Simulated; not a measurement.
# B8Ce4C8, PBE: a self-consistent calculation at fixed positions

Program: an electronic-structure code (development build), plane waves with its own PAW datasets. The cell is a slab in vacuum. It was generated, and needn't be a real material.

## Input

Lengths are in Å, energies in eV and positions fractional. Keys for the starting density, mixing and convergence are left out.

```yaml
crystal:
  lattice:
    - [5.6175, 0.0, 0.0]
    - [0.043934, 5.471881, 0.0]
    - [0.0, 0.0, 15.521123]
  atoms:
    - { symbol: B, position: [0.315148, 0.845303, 0.057935] }
    - { symbol: B, position: [0.340329, 0.785885, 0.315115] }
    - { symbol: B, position: [0.150189, 0.358972, 0.061689] }
    - { symbol: B, position: [0.158333, 0.333963, 0.315419] }
    - { symbol: B, position: [0.624869, 0.108833, 0.079651] }
    - { symbol: B, position: [0.621808, 0.116838, 0.320734] }
    - { symbol: B, position: [0.846199, 0.641877, 0.078241] }
    - { symbol: B, position: [0.876004, 0.583249, 0.317855] }
    - { symbol: Ce, position: [0.992295, 0.979893, 0.200888] }
    - { symbol: Ce, position: [0.985345, 0.961925, 0.471857] }
    - { symbol: Ce, position: [0.444427, 0.479544, 0.191724] }
    - { symbol: Ce, position: [0.451606, 0.43669, 0.445869] }
    - { symbol: C, position: [0.167624, 0.660853, 0.074513] }
    - { symbol: C, position: [0.134887, 0.631767, 0.33227] }
    - { symbol: C, position: [0.337275, 0.129882, 0.071184] }
    - { symbol: C, position: [0.322852, 0.118525, 0.334446] }
    - { symbol: C, position: [0.825237, 0.341329, 0.05097] }
    - { symbol: C, position: [0.814211, 0.315605, 0.326752] }
    - { symbol: C, position: [0.659291, 0.833589, 0.069915] }
    - { symbol: C, position: [0.617602, 0.798433, 0.319976] }
kpoints:
  mp_grid: { grid: [3, 4, 1], shift: [0.5, 0.5, 0.0] }
magnetization:
  spin_polarized: false
scf:
  occupations: { method: fermi_dirac }
  lower_state_search: "off"
hamiltonian:
  pseudopotentials: { kind: paw }
  xc: pbe
basis:
  ecutwfc: 420
```

## Result

- Free energy: -29551.8692 eV per cell, -1477.5935 eV per atom (its zero depends on the PAW datasets)
- Energy extrapolated to zero smearing: -29551.3347 eV per cell
- Valence electrons: 104
- k-points at the start of the run: 6
- Spin: not polarised

Electrons near each atom are the smooth valence density's integral over a sphere (radii in Å: B 1.15, Ce 1.40, C 1.06). The spheres may overlap, only waves up to 11 Å⁻¹ are summed, and the values aren't ionic charges.

| Atom | Electrons |
|---|---|
| B 1 | 3.73 |
| B 2 | 3.70 |
| B 3 | 3.10 |
| B 4 | 3.45 |
| B 5 | 3.44 |
| B 6 | 3.39 |
| B 7 | 3.37 |
| B 8 | 3.62 |
| Ce 9 | 9.29 |
| Ce 10 | 9.23 |
| Ce 11 | 9.36 |
| Ce 12 | 9.35 |
| C 13 | 4.30 |
| C 14 | 4.39 |
| C 15 | 4.10 |
| C 16 | 4.04 |
| C 17 | 3.68 |
| C 18 | 4.10 |
| C 19 | 4.09 |
| C 20 | 3.90 |

Long-wave Fourier components of the smooth valence density, as its integral over the cell times exp(-iG·r), in electrons:

| h k l | d, Å | Re | Im |
|---|---|---|---|
| 0 0 1 | 15.521 | -1.67 | -63.3 |
| 0 0 2 | 7.761 | 3.02 | -1.19 |
| 1 0 0 | 5.617 | 0.05 | -5.69 |
| 0 1 0 | 5.472 | -0.17 | -0.23 |
| 1 0 1 | 5.282 | -4.85 | 2.28 |
| 1 0 -1 | 5.282 | 2.98 | -0.34 |
| 0 0 3 | 5.174 | 2.93 | -20.1 |
| 0 1 1 | 5.161 | 0.01 | 3.38 |
| 0 1 -1 | 5.161 | -0.50 | 0.36 |
| 1 0 2 | 4.550 | 1.15 | -0.90 |
| 1 0 -2 | 4.550 | 0.94 | 1.76 |
| 0 1 2 | 4.472 | 4.08 | -3.46 |
| 0 1 -2 | 4.472 | -0.70 | 1.55 |
| 1 1 0 | 3.935 | 12.0 | 8.21 |

This state isn't known to be the ground state.
